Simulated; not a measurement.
# Pd5ZnSe, PBE: a self-consistent calculation at fixed positions

Program: an electronic-structure code (development build), plane waves with its own PAW datasets. The cell is disordered. It was generated, and needn't be a real material.

## Input

Lengths are in Å, energies in eV and positions fractional. Keys for the starting density, mixing and convergence are left out.

```yaml
crystal:
  lattice:
    - [4.189301, -0.993586, 0.394521]
    - [-0.275534, 5.65357, -0.454135]
    - [-0.252251, -0.080971, 4.919477]
  atoms:
    - { symbol: Pd, position: [0.786933, 0.35636, 0.424819] }
    - { symbol: Pd, position: [0.351413, 0.505322, 0.185107] }
    - { symbol: Pd, position: [0.228917, 0.06744, 0.325691] }
    - { symbol: Pd, position: [0.259863, 0.624965, 0.707092] }
    - { symbol: Pd, position: [0.845813, 0.87635, 0.691126] }
    - { symbol: Zn, position: [0.686098, 0.930498, 0.170309] }
    - { symbol: Se, position: [0.83462, 0.290099, 0.916606] }
kpoints:
  mp_grid: { grid: [4, 4, 4], shift: [0.5, 0.0, 0.5] }
magnetization:
  spin_polarized: false
scf:
  occupations: { method: fermi_dirac }
  lower_state_search: "off"
hamiltonian:
  pseudopotentials: { kind: paw }
  xc: pbe
basis:
  ecutwfc: 420
```

## Result

- Free energy: -43650.7899 eV per cell, -6235.8271 eV per atom (its zero depends on the PAW datasets)
- Energy extrapolated to zero smearing: -43650.7052 eV per cell
- Valence electrons: 118
- k-points at the start of the run: 32
- Spin: not polarised

Electrons near each atom are the smooth valence density's integral over a sphere (radii in Å: Pd 1.40, Zn 1.40, Se 1.40). The spheres may overlap, only waves up to 11 Å⁻¹ are summed, and the values aren't ionic charges.

| Atom | Electrons |
|---|---|
| Pd 1 | 17.55 |
| Pd 2 | 17.47 |
| Pd 3 | 17.48 |
| Pd 4 | 17.41 |
| Pd 5 | 17.42 |
| Zn 6 | 11.81 |
| Se 7 | 15.22 |

Long-wave Fourier components of the smooth valence density, as its integral over the cell times exp(-iG·r), in electrons:

| h k l | d, Å | Re | Im |
|---|---|---|---|
| 0 1 0 | 5.427 | -4.83 | -5.15 |
| 0 0 1 | 4.904 | -7.26 | -7.80 |
| 1 0 0 | 4.146 | 6.48 | 5.77 |
| 1 -1 0 | 3.857 | -4.56 | 19.6 |
| 0 1 -1 | 3.802 | 15.0 | 1.86 |
| 0 1 1 | 3.495 | -20.0 | -5.94 |
| 1 0 1 | 3.197 | -14.9 | 18.4 |
| 1 -1 1 | 3.154 | -8.87 | 7.47 |
| 1 0 -1 | 3.136 | 4.65 | -12.4 |
| 1 1 0 | 2.923 | 18.8 | 5.93 |
| 1 -1 -1 | 2.923 | 4.94 | 24.6 |
| 0 2 0 | 2.713 | 11.7 | 12.6 |
| 1 -2 0 | 2.634 | 34.5 | -28.5 |
| 1 1 -1 | 2.546 | 12.8 | -2.24 |

This state isn't known to be the ground state.
